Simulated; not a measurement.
# Ce2Fe6Ni2, r2SCAN: a self-consistent calculation at fixed positions

Program: an electronic-structure code (development build), plane waves with its own PAW datasets. The cell is a known structure type with other elements put in, at an estimated volume. It was generated, and needn't be a real material.

## Input

Lengths are in Å, energies in eV and positions fractional. Keys for the starting density, mixing and convergence are left out.

```yaml
crystal:
  lattice:
    - [2.80785087, 1.621116, 4.56478323]
    - [-2.80785087, 1.621116, 4.56478323]
    - [0.0, -3.24222189, 4.56478323]
  atoms:
    - { symbol: Ce, position: [0.25, 0.25, 0.25] }
    - { symbol: Ce, position: [0.75, 0.75, 0.75] }
    - { symbol: Fe, position: [0.7887, 0.7113, 0.25] }
    - { symbol: Fe, position: [0.25, 0.7887, 0.7113] }
    - { symbol: Fe, position: [0.7113, 0.25, 0.7887] }
    - { symbol: Fe, position: [0.2113, 0.2887, 0.75] }
    - { symbol: Fe, position: [0.75, 0.2113, 0.2887] }
    - { symbol: Fe, position: [0.2887, 0.75, 0.2113] }
    - { symbol: Ni, position: [0.0, 0.0, 0.0] }
    - { symbol: Ni, position: [0.5, 0.5, 0.5] }
kpoints:
  mp_grid: { grid: [4, 4, 4], shift: [0.5, 0.5, 0.5] }
magnetization:
  spin_polarized: true
scf:
  occupations: { method: fermi_dirac }
hamiltonian:
  pseudopotentials: { kind: paw }
  xc: r2scan
basis:
  ecutwfc: 500
```

## Result

- Free energy: -51773.8591 eV per cell, -5177.3859 eV per atom (its zero depends on the PAW datasets)
- Energy extrapolated to zero smearing: -51773.7485 eV per cell
- Valence electrons: 156
- k-points at the start of the run: 10
- Spin: collinear
- Total spin moment of the cell: about 11.2 μB

Electrons near each atom are the smooth valence density's integral over a sphere (radii in Å: Ce 1.40, Fe 1.40, Ni 1.38). The spheres may overlap, only waves up to 11 Å⁻¹ are summed, and the values aren't ionic charges. The spin moments are the program's own, from other spheres that don't overlap.

| Atom | Electrons | Spin moment, μB |
|---|---|---|
| Ce 1 | 9.80 | -0.69 |
| Ce 2 | 9.80 | -0.69 |
| Fe 3 | 16.71 | 1.91 |
| Fe 4 | 16.71 | 1.91 |
| Fe 5 | 16.71 | 1.91 |
| Fe 6 | 16.71 | 1.91 |
| Fe 7 | 16.71 | 1.91 |
| Fe 8 | 16.71 | 1.91 |
| Ni 9 | 20.20 | 0.94 |
| Ni 10 | 20.20 | 0.94 |

Long-wave Fourier components of the smooth valence density, as its integral over the cell times exp(-iG·r), in electrons:

| h k l | d, Å | Re | Im |
|---|---|---|---|
| 1 0 1 | 3.965 | 41.4 | 0.00 |
| 0 1 1 | 3.965 | 41.4 | 0.00 |
| 1 1 0 | 3.965 | 41.4 | 0.00 |
| 1 0 -1 | 2.808 | 11.0 | 0.00 |
| 0 1 -1 | 2.808 | 11.0 | 0.00 |
| 1 -1 0 | 2.808 | 11.0 | 0.00 |
| 1 1 2 | 2.800 | 13.5 | 0.00 |
| 2 1 1 | 2.800 | 13.5 | 0.00 |
| 1 2 1 | 2.800 | 13.5 | 0.00 |
| 2 0 1 | 2.392 | 18.7 | 0.00 |
| 0 1 2 | 2.392 | 18.7 | 0.00 |
| 0 2 1 | 2.392 | -18.7 | 0.00 |
| 1 0 2 | 2.392 | -18.7 | 0.00 |
| 2 1 0 | 2.392 | -18.7 | 0.00 |

This state isn't known to be the ground state. An open f shell has many self-consistent states, and a run often ends in a higher one.
